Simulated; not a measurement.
# Mo4Li4Se8, PBE: a self-consistent calculation at fixed positions

Program: an electronic-structure code (development build), plane waves with its own PAW datasets. The cell is a known structure type with other elements put in, then strained and with its atoms displaced. It was generated, and needn't be a real material.

## Input

Lengths are in Å, energies in eV and positions fractional. Keys for the starting density, mixing and convergence are left out.

```yaml
crystal:
  lattice:
    - [3.856832, 5.767335, 0.08047]
    - [-3.398221, 5.849553, -0.016972]
    - [0.190308, 0.277455, 6.305126]
  atoms:
    - { symbol: Mo, position: [0.515978, 0.24151, 0.509981] }
    - { symbol: Mo, position: [0.482147, 0.762474, 0.499663] }
    - { symbol: Li, position: [0.078483, 0.715223, 0.013939] }
    - { symbol: Li, position: [0.957999, 0.294573, 0.006009] }
    - { symbol: Mo, position: [0.93882, 0.79171, 0.479557] }
    - { symbol: Mo, position: [0.092027, 0.210338, 0.51607] }
    - { symbol: Se, position: [0.12712, 0.423829, 0.773431] }
    - { symbol: Se, position: [0.890615, 0.580601, 0.244848] }
    - { symbol: Se, position: [0.701764, 0.845685, 0.756281] }
    - { symbol: Se, position: [0.315535, 0.11252, 0.233362] }
    - { symbol: Se, position: [0.123727, 0.879593, 0.781174] }
    - { symbol: Se, position: [0.826497, 0.120112, 0.235682] }
    - { symbol: Se, position: [0.73685, 0.366657, 0.728646] }
    - { symbol: Se, position: [0.291474, 0.666394, 0.230845] }
    - { symbol: Li, position: [0.538924, 0.180045, 0.010219] }
    - { symbol: Li, position: [0.474037, 0.797141, 0.983492] }
kpoints:
  mp_grid: { grid: [3, 3, 3], shift: [0.0, 0.0, 0.0] }
magnetization:
  spin_polarized: false
scf:
  occupations: { method: fermi_dirac }
  lower_state_search: "off"
hamiltonian:
  pseudopotentials: { kind: paw }
  xc: pbe
basis:
  ecutwfc: 420
```

## Result

- Free energy: -64397.5227 eV per cell, -4024.8452 eV per atom (its zero depends on the PAW datasets)
- Energy extrapolated to zero smearing: -64397.4314 eV per cell
- Valence electrons: 196
- k-points at the start of the run: 14
- Spin: not polarised

Electrons near each atom are the smooth valence density's integral over a sphere (radii in Å: Mo 1.40, Li 1.40, Se 1.40). The spheres may overlap, only waves up to 11 Å⁻¹ are summed, and the values aren't ionic charges.

| Atom | Electrons |
|---|---|
| Mo 1 | 12.47 |
| Mo 2 | 12.50 |
| Li 3 | 4.48 |
| Li 4 | 3.58 |
| Mo 5 | 13.10 |
| Mo 6 | 13.01 |
| Se 7 | 15.34 |
| Se 8 | 15.40 |
| Se 9 | 15.48 |
| Se 10 | 15.52 |
| Se 11 | 15.26 |
| Se 12 | 15.24 |
| Se 13 | 15.22 |
| Se 14 | 15.32 |
| Li 15 | 3.08 |
| Li 16 | 3.23 |

Long-wave Fourier components of the smooth valence density, as its integral over the cell times exp(-iG·r), in electrons:

| h k l | d, Å | Re | Im |
|---|---|---|---|
| 0 0 1 | 6.301 | -29.0 | -0.16 |
| 1 0 0 | 6.221 | 20.2 | -0.08 |
| 0 1 0 | 6.077 | 6.00 | 4.77 |
| 1 1 0 | 5.804 | -5.57 | -0.18 |
| 1 0 1 | 4.571 | -5.47 | -0.02 |
| 0 1 -1 | 4.394 | -2.76 | 7.55 |
| 1 1 1 | 4.378 | 5.51 | -0.73 |
| 0 1 1 | 4.354 | -4.79 | -2.11 |
| 1 0 -1 | 4.295 | 16.0 | -8.58 |
| 1 1 -1 | 4.167 | 1.40 | 3.48 |
| 1 -1 0 | 3.623 | -12.3 | -3.15 |
| 2 1 0 | 3.451 | -8.86 | 4.77 |
| 1 2 0 | 3.377 | 1.13 | 5.60 |
| 1 -1 1 | 3.199 | -16.8 | 11.2 |

This state isn't known to be the ground state.
